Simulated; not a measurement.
# CV, a composed functional: a self-consistent calculation at fixed positions

Program: an electronic-structure code (development build), plane waves with its own PAW datasets. The cell is a known structure type with other elements put in, at an estimated volume. It was generated, and needn't be a real material.

## Input

Lengths are in Å, energies in eV and positions fractional. Keys for the starting density, mixing and convergence are left out.

```yaml
crystal:
  lattice:
    - [0.0, 2.21641461, 2.21641461]
    - [2.21641461, 0.0, 2.21641461]
    - [2.21641461, 2.21641461, 0.0]
  atoms:
    - { symbol: C, position: [0.0, 0.0, 0.0] }
    - { symbol: V, position: [0.5, 0.5, 0.5] }
kpoints:
  mp_grid: { grid: [7, 7, 7], shift: [0.0, 0.0, 0.0] }
magnetization:
  spin_polarized: false
scf:
  occupations: { method: fermi_dirac, width: 0.0186 }
  lower_state_search: "off"
hamiltonian:
  pseudopotentials: { kind: paw }
  xc:
    exchange: { pbe: { weight: 1.0, kappa: 0.535, mu: 0.1225 } }
    correlation: lyp
basis:
  ecutwfc: 420
```

## Result

- Free energy: -3125.9995 eV per cell, -1562.9998 eV per atom (its zero depends on the PAW datasets)
- Energy extrapolated to zero smearing: -3125.9975 eV per cell
- Valence electrons: 17
- k-points at the start of the run: 20
- Spin: not polarised

Electrons near each atom are the smooth valence density's integral over a sphere (radii in Å: C 1.06, V 1.40). The spheres may overlap, only waves up to 11 Å⁻¹ are summed, and the values aren't ionic charges.

| Atom | Electrons |
|---|---|
| C 1 | 3.73 |
| V 2 | 12.36 |

Long-wave Fourier components of the smooth valence density, as its integral over the cell times exp(-iG·r), in electrons:

| h k l | d, Å | Re | Im |
|---|---|---|---|
| 0 0 1 | 2.559 | -5.35 | 0.00 |
| 0 1 0 | 2.559 | -5.35 | 0.00 |
| 1 0 0 | 2.559 | -5.35 | 0.00 |
| 1 1 1 | 2.559 | -5.35 | 0.00 |
| 0 1 1 | 2.216 | 7.82 | 0.00 |
| 1 0 1 | 2.216 | 7.82 | 0.00 |
| 1 1 0 | 2.216 | 7.82 | 0.00 |
| 0 1 -1 | 1.567 | 4.53 | 0.00 |
| 1 0 -1 | 1.567 | 4.53 | 0.00 |
| 1 1 2 | 1.567 | 4.53 | 0.00 |
| 1 2 1 | 1.567 | 4.53 | 0.00 |
| 1 -1 0 | 1.567 | 4.53 | 0.00 |
| 2 1 1 | 1.567 | 4.53 | 0.00 |
| 0 1 2 | 1.337 | -2.73 | 0.00 |

This state isn't known to be the ground state.
